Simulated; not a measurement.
# NiO2Ag2, PBE: a self-consistent calculation at fixed positions

Program: an electronic-structure code (development build), plane waves with its own PAW datasets. The cell matches entry 1509682 of the Crystallography Open Database, at 0.997 times its volume per atom.

## Input

Lengths are in Å, energies in eV and positions fractional. Keys for the starting density, mixing and convergence are left out.

```yaml
crystal:
  lattice:
    - [2.52177589, 1.45593498, 0.0]
    - [2.52177589, -1.45593498, 0.0]
    - [1.68119058, 0.0, -8.02220225]
  atoms:
    - { symbol: Ni, position: [0.0, 0.0, 0.0] }
    - { symbol: O, position: [0.3894, 0.3894, 0.8733] }
    - { symbol: O, position: [0.6106, 0.6106, 0.1267] }
    - { symbol: Ag, position: [0.7911, 0.7911, 0.64113] }
    - { symbol: Ag, position: [0.2089, 0.2089, 0.35887] }
kpoints:
  mp_grid: { grid: [7, 7, 3], shift: [0.0, 0.0, 0.5] }
magnetization:
  spin_polarized: false
scf:
  occupations: { method: methfessel_paxton, width: 0.0227 }
  lower_state_search: "off"
hamiltonian:
  pseudopotentials: { kind: paw }
  xc: pbe
basis:
  ecutwfc: 420
```

## Result

- Free energy: -22152.6415 eV per cell, -4430.5283 eV per atom (its zero depends on the PAW datasets)
- Energy extrapolated to zero smearing: -22152.6415 eV per cell
- Valence electrons: 68
- k-points at the start of the run: 44
- Spin: not polarised

Electrons near each atom are the smooth valence density's integral over a sphere (radii in Å: Ni 1.38, O 0.95, Ag 1.40). The spheres may overlap, only waves up to 11 Å⁻¹ are summed, and the values aren't ionic charges.

| Atom | Electrons |
|---|---|
| Ni 1 | 18.38 |
| O 2 | 5.61 |
| O 3 | 5.61 |
| Ag 4 | 18.07 |
| Ag 5 | 18.07 |

Long-wave Fourier components of the smooth valence density, as the integral over the cell of the density times exp(-iG·r), in electrons:

| h k l | d, Å | Re | Im |
|---|---|---|---|
| 0 0 1 | 8.022 | 2.66 | 0.00 |
| 0 0 2 | 4.011 | 8.96 | 0.00 |
| 0 0 3 | 2.674 | 27.1 | 0.00 |
| 1 1 1 | 2.508 | 11.5 | 0.00 |
| 0 1 0 | 2.508 | 11.9 | 0.00 |
| 1 0 0 | 2.508 | 11.9 | 0.00 |
| 1 1 0 | 2.468 | -5.10 | 0.00 |
| 0 1 1 | 2.468 | -7.93 | 0.00 |
| 1 0 1 | 2.468 | -7.93 | 0.00 |
| 1 1 2 | 2.326 | 17.9 | 0.00 |
| 0 1 -1 | 2.326 | 16.4 | 0.00 |
| 1 0 -1 | 2.326 | 16.4 | 0.00 |
| 1 1 -1 | 2.234 | 35.0 | 0.00 |
| 0 1 2 | 2.234 | 33.1 | 0.00 |

This state isn't known to be the ground state. Spin polarisation was switched off, and a magnetic state may lie much lower.
